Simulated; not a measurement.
# K4Cu4O4, a composed functional: a self-consistent calculation at fixed positions

Program: an electronic-structure code (development build), plane waves with its own PAW datasets. The cell is strained, with displaced atoms. It was generated, and needn't be a real material.

## Input

Lengths are in Å, energies in eV and positions fractional. Keys for the starting density, mixing and convergence are left out.

```yaml
crystal:
  lattice:
    - [-0.006994, -0.001701, 5.56707]
    - [4.746261, -4.755908, 2.779018]
    - [4.767923, 4.770576, -2.790956]
  atoms:
    - { symbol: K, position: [0.259198, 0.178487, 0.190113] }
    - { symbol: K, position: [0.584373, 0.19299, 0.830334] }
    - { symbol: K, position: [0.229562, 0.827421, 0.80522] }
    - { symbol: K, position: [0.929554, 0.807942, 0.185167] }
    - { symbol: Cu, position: [0.882776, 0.18942, 0.493825] }
    - { symbol: Cu, position: [0.891332, 0.507062, 0.805281] }
    - { symbol: Cu, position: [0.621827, 0.788645, 0.522717] }
    - { symbol: Cu, position: [0.592388, 0.509845, 0.199018] }
    - { symbol: O, position: [0.759816, 0.185859, 0.187261] }
    - { symbol: O, position: [0.059951, 0.180794, 0.820681] }
    - { symbol: O, position: [0.747516, 0.815166, 0.826547] }
    - { symbol: O, position: [0.439267, 0.825789, 0.175261] }
kpoints:
  mp_grid: { grid: [4, 3, 3], shift: [0.5, 0.5, 0.0] }
magnetization:
  spin_polarized: false
scf:
  occupations: { method: fermi_dirac }
  lower_state_search: "off"
hamiltonian:
  pseudopotentials: { kind: paw }
  xc:
    exchange: { pbe: { weight: 1.0, kappa: 0.725, mu: 0.1135 } }
    correlation: lyp
basis:
  ecutwfc: 420
```

## Result

- Free energy: -34594.7420 eV per cell, -2882.8952 eV per atom (its zero depends on the PAW datasets)
- Energy extrapolated to zero smearing: -34594.7413 eV per cell
- Valence electrons: 136
- k-points at the start of the run: 18
- Spin: not polarised

Electrons near each atom are the smooth valence density's integral over a sphere (radii in Å: K 1.40, Cu 1.40, O 0.95). The spheres may overlap, only waves up to 11 Å⁻¹ are summed, and the values aren't ionic charges.

| Atom | Electrons |
|---|---|
| K 1 | 7.94 |
| K 2 | 7.93 |
| K 3 | 7.94 |
| K 4 | 7.94 |
| Cu 5 | 18.20 |
| Cu 6 | 18.24 |
| Cu 7 | 18.20 |
| Cu 8 | 18.18 |
| O 9 | 5.50 |
| O 10 | 5.48 |
| O 11 | 5.51 |
| O 12 | 5.46 |

Long-wave Fourier components of the smooth valence density, as the integral over the cell of the density times exp(-iG·r), in electrons:

| h k l | d, Å | Re | Im |
|---|---|---|---|
| 0 0 1 | 6.742 | -1.31 | 1.27 |
| 0 1 0 | 6.721 | -2.41 | 2.37 |
| 1 0 -1 | 4.810 | 1.85 | -38.3 |
| 1 1 -1 | 4.808 | -2.59 | 34.1 |
| 1 0 0 | 4.805 | 0.34 | 42.7 |
| 1 1 0 | 4.800 | 1.49 | -35.2 |
| 0 1 -1 | 4.762 | -10.1 | -0.65 |
| 0 1 1 | 4.757 | -15.8 | 0.07 |
| 1 1 -2 | 3.388 | 2.64 | 8.51 |
| 1 0 -2 | 3.388 | 0.78 | -11.4 |
| 1 0 1 | 3.382 | -2.92 | 7.05 |
| 1 -1 -1 | 3.382 | -3.11 | -9.81 |
| 1 -1 0 | 3.381 | 4.11 | 7.04 |
| 1 1 1 | 3.380 | -0.64 | -12.5 |

This state isn't known to be the ground state.
